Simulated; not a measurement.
# La2S4Rb2, r2SCAN: a self-consistent calculation at fixed positions

Program: an electronic-structure code (development build), plane waves with its own PAW datasets. The cell is strained, with displaced atoms. It was generated, and needn't be a real material.

## Input

Lengths are in Å, energies in eV and positions fractional. Keys for the starting density, mixing and convergence are left out.

```yaml
crystal:
  lattice:
    - [6.595235, 3.820803, 0.043371]
    - [-2.119481, 3.684091, -0.003531]
    - [2.240136, 1.290436, 7.760188]
  atoms:
    - { symbol: La, position: [0.938534, 0.46086, 0.531757] }
    - { symbol: La, position: [0.537626, 0.036591, 0.461623] }
    - { symbol: S, position: [0.313437, 0.646607, 0.634361] }
    - { symbol: S, position: [0.747362, 0.922854, 0.746076] }
    - { symbol: S, position: [0.22728, 0.035259, 0.308166] }
    - { symbol: S, position: [0.710868, 0.538058, 0.294566] }
    - { symbol: Rb, position: [0.016393, 0.969893, 0.988173] }
    - { symbol: Rb, position: [0.450774, 0.494499, 0.981471] }
kpoints:
  mp_grid: { grid: [3, 4, 3], shift: [0.5, 0.5, 0.0] }
magnetization:
  spin_polarized: false
scf:
  occupations: { method: fermi_dirac, width: 0.0165 }
  lower_state_search: "off"
hamiltonian:
  pseudopotentials: { kind: paw }
  xc: r2scan
basis:
  ecutwfc: 500
```

## Result

- Free energy: -22723.2057 eV per cell, -2840.4007 eV per atom (its zero depends on the PAW datasets)
- Energy extrapolated to zero smearing: -22723.2057 eV per cell
- Valence electrons: 64
- k-points at the start of the run: 18
- Spin: not polarised

Electrons near each atom are the smooth valence density's integral over a sphere (radii in Å: La 1.40, S 1.32, Rb 1.40). The spheres may overlap, only waves up to 11 Å⁻¹ are summed, and the values aren't ionic charges.

| Atom | Electrons |
|---|---|
| La 1 | 8.09 |
| La 2 | 8.35 |
| S 3 | 5.42 |
| S 4 | 5.39 |
| S 5 | 5.27 |
| S 6 | 5.49 |
| Rb 7 | 7.46 |
| Rb 8 | 7.48 |

Long-wave Fourier components of the smooth valence density, as its integral over the cell times exp(-iG·r), in electrons:

| h k l | d, Å | Re | Im |
|---|---|---|---|
| 0 0 1 | 7.745 | -9.63 | 0.23 |
| 1 0 0 | 7.218 | -2.92 | 2.45 |
| 1 0 1 | 6.406 | 0.64 | -2.27 |
| 1 0 -1 | 4.595 | 3.03 | -5.04 |
| 0 1 0 | 4.250 | 1.21 | 3.41 |
| 1 0 2 | 3.988 | -1.42 | -6.54 |
| 0 0 2 | 3.873 | 10.4 | 3.08 |
| 2 0 1 | 3.768 | -1.34 | 1.13 |
| 0 1 -1 | 3.729 | 5.04 | 2.13 |
| 0 1 1 | 3.724 | -3.00 | 0.50 |
| 1 1 0 | 3.668 | 2.63 | -1.72 |
| 1 -1 0 | 3.657 | 2.37 | -0.98 |
| 2 0 0 | 3.609 | 4.94 | 2.95 |
| 1 1 1 | 3.544 | 6.76 | 6.75 |

This state isn't known to be the ground state.
